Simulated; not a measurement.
# Sr2SbHO6, PBE: a self-consistent calculation at fixed positions

Program: an electronic-structure code (development build), plane waves with its own PAW datasets. The cell is a known structure type with other elements put in, then strained and with its atoms displaced. It was generated, and needn't be a real material.

## Input

Lengths are in Å, energies in eV and positions fractional. Keys for the starting density, mixing and convergence are left out.

```yaml
crystal:
  lattice:
    - [0.072327, 5.456408, -0.046949]
    - [5.589991, 0.072327, -0.00941]
    - [2.838004, 2.798518, -4.090759]
  atoms:
    - { symbol: Sr, position: [0.295273, 0.754809, 0.481074] }
    - { symbol: Sr, position: [0.810578, 0.289244, 0.45961] }
    - { symbol: Sb, position: [0.981576, 0.986666, 0.041612] }
    - { symbol: H, position: [0.489222, 0.493133, 0.015346] }
    - { symbol: O, position: [0.770463, 0.813846, 0.410379] }
    - { symbol: O, position: [0.266445, 0.256929, 0.499828] }
    - { symbol: O, position: [0.262802, 0.263775, 0.952611] }
    - { symbol: O, position: [0.265086, 0.789606, 0.954405] }
    - { symbol: O, position: [0.805107, 0.792802, 0.932885] }
    - { symbol: O, position: [0.736774, 0.222978, 0.004347] }
kpoints:
  mp_grid: { grid: [4, 4, 5], shift: [0.0, 0.0, 0.5] }
magnetization:
  spin_polarized: false
scf:
  occupations: { method: fermi_dirac }
  lower_state_search: "off"
hamiltonian:
  pseudopotentials: { kind: paw }
  xc: pbe
basis:
  ecutwfc: 420
```

## Result

- Free energy: -16985.7844 eV per cell, -1698.5784 eV per atom (its zero depends on the PAW datasets)
- Energy extrapolated to zero smearing: -16985.6471 eV per cell
- Valence electrons: 72
- k-points at the start of the run: 42
- Spin: not polarised

Electrons near each atom are the smooth valence density's integral over a sphere (radii in Å: Sr 1.40, Sb 1.40, H 0.66, O 0.95). The spheres may overlap, only waves up to 11 Å⁻¹ are summed, and the values aren't ionic charges.

| Atom | Electrons |
|---|---|
| Sr 1 | 8.06 |
| Sr 2 | 8.02 |
| Sb 3 | 16.05 |
| H 4 | 0.29 |
| O 5 | 6.23 |
| O 6 | 5.48 |
| O 7 | 5.67 |
| O 8 | 5.65 |
| O 9 | 5.60 |
| O 10 | 5.67 |

Long-wave Fourier components of the smooth valence density, as its integral over the cell times exp(-iG·r), in electrons:

| h k l | d, Å | Re | Im |
|---|---|---|---|
| 0 1 1 | 4.611 | 13.0 | -1.88 |
| 0 1 0 | 4.598 | 14.3 | 0.49 |
| 1 0 1 | 4.564 | 15.1 | -1.04 |
| 1 0 0 | 4.493 | 11.6 | 0.80 |
| 0 0 1 | 4.062 | 9.01 | -2.91 |
| 1 1 1 | 3.955 | 9.74 | 3.40 |
| 1 -1 0 | 3.853 | 9.36 | 3.06 |
| 1 1 2 | 2.855 | 9.46 | -6.43 |
| 1 1 0 | 2.814 | 8.48 | 3.56 |
| 1 -1 1 | 2.809 | 9.76 | -3.63 |
| 0 2 1 | 2.794 | 8.75 | -3.43 |
| 1 -1 -1 | 2.782 | 7.01 | -1.65 |
| 2 0 1 | 2.727 | 7.39 | -4.02 |
| 1 0 2 | 2.442 | 3.89 | -4.09 |

This state isn't known to be the ground state.
